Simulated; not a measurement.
# BSe2, PBEsol: a self-consistent calculation at fixed positions

Program: an electronic-structure code (development build), plane waves with its own PAW datasets. The cell is a known structure type with other elements put in, then strained and with its atoms displaced. It was generated, and needn't be a real material.

## Input

Lengths are in Å, energies in eV and positions fractional. Keys for the starting density, mixing and convergence are left out.

```yaml
crystal:
  lattice:
    - [3.765236, 0.033573, -0.016141]
    - [-1.853543, 3.205947, -0.004481]
    - [-0.025305, -0.022721, 6.103374]
  atoms:
    - { symbol: B, position: [0.095099, 0.074807, 0.970383] }
    - { symbol: Se, position: [0.245087, 0.613676, 0.221143] }
    - { symbol: Se, position: [0.620344, 0.422943, 0.70379] }
kpoints:
  mp_grid: { grid: [6, 6, 3], shift: [0.5, 0.0, 0.5] }
magnetization:
  spin_polarized: false
scf:
  occupations: { method: methfessel_paxton, width: 0.204 }
  lower_state_search: "off"
hamiltonian:
  pseudopotentials: { kind: paw }
  xc: pbesol
basis:
  ecutwfc: 420
```

## Result

- Free energy: -10997.7673 eV per cell, -3665.9224 eV per atom (its zero depends on the PAW datasets)
- Energy extrapolated to zero smearing: -10997.7676 eV per cell
- Valence electrons: 35
- k-points at the start of the run: 54
- Spin: not polarised

Electrons near each atom are the smooth valence density's integral over a sphere (radii in Å: B 1.15, Se 1.40). The spheres may overlap, only waves up to 11 Å⁻¹ are summed, and the values aren't ionic charges.

| Atom | Electrons |
|---|---|
| B 1 | 2.06 |
| Se 2 | 14.67 |
| Se 3 | 14.62 |

Long-wave Fourier components of the smooth valence density, as its integral over the cell times exp(-iG·r), in electrons:

| h k l | d, Å | Re | Im |
|---|---|---|---|
| 0 0 1 | 6.103 | 0.82 | 0.07 |
| 1 0 0 | 3.276 | -6.82 | -4.32 |
| 1 -1 0 | 3.226 | -2.70 | -2.53 |
| 0 1 0 | 3.222 | -17.4 | 1.55 |
| 0 0 2 | 3.051 | -18.2 | -9.42 |
| 1 0 -1 | 2.900 | 20.2 | 2.91 |
| 1 0 1 | 2.873 | -14.0 | -12.1 |
| 0 1 -1 | 2.858 | -9.35 | 3.07 |
| 1 -1 -1 | 2.856 | -18.3 | -6.38 |
| 1 -1 1 | 2.848 | 15.8 | 14.4 |
| 0 1 1 | 2.841 | 13.6 | 1.26 |
| 1 0 -2 | 2.245 | 5.09 | -0.73 |
| 0 1 -2 | 2.224 | 12.9 | -8.76 |
| 1 0 2 | 2.221 | 5.61 | 6.22 |

This state isn't known to be the ground state.
